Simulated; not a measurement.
# Ni2Si6Y2, PBE: a self-consistent calculation at fixed positions

Program: an electronic-structure code (development build), plane waves with its own PAW datasets. The cell is strained, with displaced atoms. It was generated, and needn't be a real material.

## Input

Lengths are in Å, energies in eV and positions fractional. Keys for the starting density, mixing and convergence are left out.

```yaml
crystal:
  lattice:
    - [-3.980879, -0.003626, -0.012811]
    - [-0.003569, -3.908228, 0.022976]
    - [0.035261, 1.893115, 10.288656]
  atoms:
    - { symbol: Ni, position: [0.510661, 0.59635, 0.226002] }
    - { symbol: Si, position: [0.001774, 0.559029, 0.12644] }
    - { symbol: "Y", position: [0.006874, 0.150563, 0.335657] }
    - { symbol: Si, position: [0.532281, 0.03869, 0.108681] }
    - { symbol: Si, position: [0.472246, 0.273626, 0.570291] }
    - { symbol: Ni, position: [0.506486, 0.369475, 0.783969] }
    - { symbol: Si, position: [0.512211, 0.715932, 0.445465] }
    - { symbol: "Y", position: [0.024748, 0.825157, 0.657746] }
    - { symbol: Si, position: [0.012105, 0.448806, 0.891529] }
    - { symbol: Si, position: [0.506089, 0.936489, 0.882771] }
kpoints:
  mp_grid: { grid: [5, 5, 2], shift: [0.0, 0.5, 0.0] }
magnetization:
  spin_polarized: false
scf:
  occupations: { method: fermi_dirac }
  lower_state_search: "off"
hamiltonian:
  pseudopotentials: { kind: paw }
  xc: pbe
basis:
  ecutwfc: 420
```

## Result

- Free energy: -23198.2074 eV per cell, -2319.8207 eV per atom (its zero depends on the PAW datasets)
- Energy extrapolated to zero smearing: -23198.1701 eV per cell
- Valence electrons: 82
- k-points at the start of the run: 26
- Spin: not polarised

Electrons near each atom are the smooth valence density's integral over a sphere (radii in Å: Ni 1.38, Si 1.40, Y 1.40). The spheres may overlap, only waves up to 11 Å⁻¹ are summed, and the values aren't ionic charges.

| Atom | Electrons |
|---|---|
| Ni 1 | 18.37 |
| Si 2 | 3.64 |
| Y 3 | 9.01 |
| Si 4 | 3.55 |
| Si 5 | 3.78 |
| Ni 6 | 18.46 |
| Si 7 | 3.72 |
| Y 8 | 9.05 |
| Si 9 | 3.49 |
| Si 10 | 3.72 |

Long-wave Fourier components of the smooth valence density, as its integral over the cell times exp(-iG·r), in electrons:

| h k l | d, Å | Re | Im |
|---|---|---|---|
| 0 0 1 | 10.299 | -0.34 | -0.25 |
| 0 0 2 | 5.150 | -32.5 | 1.20 |
| 1 0 0 | 3.981 | -20.5 | 0.35 |
| 0 1 0 | 3.848 | -16.3 | -1.57 |
| 0 1 -1 | 3.831 | -18.1 | -2.94 |
| 1 0 -1 | 3.721 | -10.6 | 1.83 |
| 1 0 1 | 3.705 | -7.71 | 0.88 |
| 0 0 3 | 3.433 | -7.34 | 2.54 |
| 0 1 1 | 3.414 | 4.35 | 0.19 |
| 0 1 -2 | 3.379 | 3.31 | 2.05 |
| 1 0 -2 | 3.159 | 19.8 | 0.75 |
| 1 0 2 | 3.140 | 18.8 | -2.72 |
| 0 1 2 | 2.852 | 28.8 | 1.78 |
| 0 1 -3 | 2.819 | 29.1 | 4.90 |

This state isn't known to be the ground state.
